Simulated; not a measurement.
# Ge6Mn5ZnLu, r2SCAN: a self-consistent calculation at fixed positions

Program: an electronic-structure code (development build), plane waves with its own PAW datasets. The cell is a crystal's, with a point defect. It was generated, and needn't be a real material.

## Input

Lengths are in Å, energies in eV and positions fractional. Keys for the starting density, mixing and convergence are left out.

```yaml
crystal:
  lattice:
    - [2.484659, 4.594447, 0.15041]
    - [-2.666509, 4.699438, 0.049737]
    - [0.157139, 0.180367, 7.933241]
  atoms:
    - { symbol: Ge, position: [0.996756, 0.013113, 0.182745] }
    - { symbol: Ge, position: [0.0545, 0.005793, 0.832553] }
    - { symbol: Ge, position: [0.311044, 0.346002, 0.011989] }
    - { symbol: Ge, position: [0.660606, 0.679647, 0.967736] }
    - { symbol: Mn, position: [0.455968, 0.499129, 0.263528] }
    - { symbol: Mn, position: [0.504934, 0.999484, 0.248773] }
    - { symbol: Mn, position: [0.970959, 0.49128, 0.214002] }
    - { symbol: Mn, position: [0.019303, 0.470953, 0.760179] }
    - { symbol: Zn, position: [0.470092, 0.99643, 0.753817] }
    - { symbol: Mn, position: [0.512398, 0.520641, 0.756714] }
    - { symbol: Lu, position: [0.957942, 0.020084, 0.514242] }
    - { symbol: Ge, position: [0.34498, 0.329407, 0.530507] }
    - { symbol: Ge, position: [0.666147, 0.629962, 0.526835] }
kpoints:
  mp_grid: { grid: [4, 4, 3], shift: [0.5, 0.5, 0.0] }
magnetization:
  spin_polarized: false
scf:
  occupations: { method: gaussian, width: 0.2285 }
  lower_state_search: "off"
hamiltonian:
  pseudopotentials: { kind: paw }
  xc: r2scan
basis:
  ecutwfc: 500
```

## Result

- Free energy: -63401.0530 eV per cell, -4877.0041 eV per atom (its zero depends on the PAW datasets)
- Energy extrapolated to zero smearing: -63400.8201 eV per cell
- Valence electrons: 196
- k-points at the start of the run: 24
- Spin: not polarised

Electrons near each atom are the smooth valence density's integral over a sphere (radii in Å: Ge 1.40, Mn 1.40, Zn 1.40, Lu 1.40). The spheres may overlap, only waves up to 11 Å⁻¹ are summed, and the values aren't ionic charges.

| Atom | Electrons |
|---|---|
| Ge 1 | 13.08 |
| Ge 2 | 13.29 |
| Ge 3 | 13.43 |
| Ge 4 | 13.48 |
| Mn 5 | 14.70 |
| Mn 6 | 14.62 |
| Mn 7 | 14.90 |
| Mn 8 | 15.22 |
| Zn 9 | 12.17 |
| Mn 10 | 15.26 |
| Lu 11 | 23.11 |
| Ge 12 | 13.43 |
| Ge 13 | 13.41 |

Long-wave Fourier components of the smooth valence density, as its integral over the cell times exp(-iG·r), in electrons:

| h k l | d, Å | Re | Im |
|---|---|---|---|
| 0 0 1 | 7.923 | -7.41 | 5.38 |
| 1 1 0 | 4.641 | -1.17 | -7.73 |
| 0 1 0 | 4.581 | -8.94 | -6.00 |
| 1 0 0 | 4.423 | -2.54 | -1.96 |
| 1 1 1 | 4.086 | -6.55 | -4.68 |
| 0 1 -1 | 3.989 | -7.54 | 8.05 |
| 0 0 2 | 3.961 | -20.0 | -7.81 |
| 1 0 1 | 3.958 | -1.89 | -7.52 |
| 0 1 1 | 3.942 | -13.0 | -0.02 |
| 1 1 -1 | 3.927 | -29.1 | -5.95 |
| 1 0 -1 | 3.772 | -5.74 | -7.72 |
| 1 1 2 | 3.083 | 13.7 | 12.4 |
| 1 0 2 | 3.038 | 7.23 | 1.77 |
| 0 1 -2 | 3.017 | 13.4 | -3.71 |

This state isn't known to be the ground state.
